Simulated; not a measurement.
# Ir4Nb4, r2SCAN: a self-consistent calculation at fixed positions

Program: an electronic-structure code (development build), plane waves with its own PAW datasets. The cell is a slab in vacuum. It was generated, and needn't be a real material.

## Input

Lengths are in Å, energies in eV and positions fractional. Keys for the starting density, mixing and convergence are left out.

```yaml
crystal:
  lattice:
    - [4.096955, 0.0, 0.0]
    - [-0.046972, 3.896256, 0.0]
    - [0.0, 0.0, 23.15513818]
  atoms:
    - { symbol: Ir, position: [0.975438, 0.019224, 0.4499882] }
    - { symbol: Ir, position: [0.989269, 0.980435, 0.62934251] }
    - { symbol: Nb, position: [0.488811, 0.52269, 0.45220842] }
    - { symbol: Nb, position: [0.514131, 0.512309, 0.63291085] }
    - { symbol: Nb, position: [0.026576, 0.490433, 0.36708915] }
    - { symbol: Nb, position: [0.018557, 0.514933, 0.54042897] }
    - { symbol: Ir, position: [0.497039, 0.023741, 0.36773462] }
    - { symbol: Ir, position: [0.484863, 0.015997, 0.54119223] }
kpoints:
  mp_grid: { grid: [5, 5, 1], shift: [0.5, 0.5, 0.0] }
magnetization:
  spin_polarized: false
scf:
  occupations: { method: fermi_dirac }
  lower_state_search: "off"
hamiltonian:
  pseudopotentials: { kind: paw }
  xc: r2scan
efield:
  axis: 3
  dipole_correction: true
basis:
  ecutwfc: 500
```

## Result

- Free energy: -66047.8877 eV per cell, -8255.9860 eV per atom (its zero depends on the PAW datasets)
- Energy extrapolated to zero smearing: -66047.7383 eV per cell
- Valence electrons: 120
- k-points at the start of the run: 13
- Spin: not polarised

Electrons near each atom are the smooth valence density's integral over a sphere (radii in Å: Ir 1.40, Nb 1.40). The spheres may overlap, only waves up to 11 Å⁻¹ are summed, and the values aren't ionic charges.

| Atom | Electrons |
|---|---|
| Ir 1 | 16.16 |
| Ir 2 | 15.93 |
| Nb 3 | 11.50 |
| Nb 4 | 11.12 |
| Nb 5 | 11.28 |
| Nb 6 | 11.39 |
| Ir 7 | 16.01 |
| Ir 8 | 16.08 |

Long-wave Fourier components of the smooth valence density, as its integral over the cell times exp(-iG·r), in electrons:

| h k l | d, Å | Re | Im |
|---|---|---|---|
| 0 0 1 | 23.155 | -97.1 | -1.68 |
| 0 0 2 | 11.578 | 43.6 | 2.46 |
| 0 0 3 | 7.718 | 6.97 | -2.13 |
| 0 0 4 | 5.789 | -28.3 | 1.17 |
| 0 0 5 | 4.631 | 18.1 | -0.22 |
| 1 0 0 | 4.097 | -0.23 | -1.01 |
| 1 0 1 | 4.034 | -1.35 | 4.37 |
| 1 0 -1 | 4.034 | 1.61 | -2.43 |
| 0 1 0 | 3.896 | 14.7 | -0.84 |
| 1 0 2 | 3.862 | 1.41 | -4.32 |
| 1 0 -2 | 3.862 | -1.43 | 2.59 |
| 0 0 6 | 3.859 | 4.84 | -0.55 |
| 0 1 1 | 3.842 | -15.3 | 0.40 |
| 0 1 -1 | 3.842 | -8.63 | 1.06 |

This state isn't known to be the ground state.
